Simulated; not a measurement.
# NaScTe2, r2SCAN: a self-consistent calculation at fixed positions

Program: an electronic-structure code (development build), plane waves with its own PAW datasets. The cell is a known structure type with other elements put in, at an estimated volume, with no exact symmetry. It was generated, and needn't be a real material.

## Input

Lengths are in Å, energies in eV and positions fractional. Keys for the starting density, mixing and convergence are left out.

```yaml
crystal:
  lattice:
    - [4.17711283, -0.0084736, -0.03206636]
    - [-2.09589482, 3.62607739, -0.02459566]
    - [-2.14805745, 1.12804413, 7.50340357]
  atoms:
    - { symbol: Na, position: [0.981514, 0.950563, 0.044627] }
    - { symbol: Sc, position: [0.558245, 0.526083, 0.484468] }
    - { symbol: Te, position: [0.219059, 0.748636, 0.738504] }
    - { symbol: Te, position: [0.760965, 0.246339, 0.252526] }
kpoints:
  mp_grid: { grid: [5, 5, 3], shift: [0.5, 0.0, 0.5] }
magnetization:
  spin_polarized: false
scf:
  occupations: { method: fermi_dirac, width: 0.0123 }
  lower_state_search: "off"
hamiltonian:
  pseudopotentials: { kind: paw }
  xc: r2scan
basis:
  ecutwfc: 500
```

## Result

- Free energy: -17623.9857 eV per cell, -4405.9964 eV per atom (its zero depends on the PAW datasets)
- Energy extrapolated to zero smearing: -17623.9857 eV per cell
- Valence electrons: 52
- k-points at the start of the run: 38
- Spin: not polarised

Electrons near each atom are the smooth valence density's integral over a sphere (radii in Å: Na 1.40, Sc 1.40, Te 1.40). The spheres may overlap, only waves up to 11 Å⁻¹ are summed, and the values aren't ionic charges.

| Atom | Electrons |
|---|---|
| Na 1 | 8.33 |
| Sc 2 | 9.32 |
| Te 3 | 14.19 |
| Te 4 | 14.31 |

Long-wave Fourier components of the smooth valence density, as its integral over the cell times exp(-iG·r), in electrons:

| h k l | d, Å | Re | Im |
|---|---|---|---|
| 0 0 1 | 7.499 | -2.94 | -3.25 |
| 0 0 2 | 3.749 | -9.07 | -3.71 |
| 0 1 0 | 3.588 | -0.12 | 3.32 |
| 1 -1 -1 | 3.580 | -1.80 | 2.66 |
| 1 0 0 | 3.552 | 3.27 | 3.58 |
| 1 0 -1 | 3.463 | -8.47 | -1.15 |
| 1 -1 0 | 3.448 | -7.27 | -3.76 |
| 0 1 1 | 3.425 | -7.14 | -1.19 |
| 0 1 -1 | 3.076 | 30.9 | 1.85 |
| 1 -1 -2 | 3.050 | 31.1 | -0.24 |
| 1 0 1 | 3.006 | 31.0 | -1.05 |
| 1 0 -2 | 2.851 | -0.74 | 7.30 |
| 1 -1 1 | 2.820 | 3.15 | -2.05 |
| 0 1 2 | 2.791 | 1.86 | -1.63 |

This state isn't known to be the ground state.
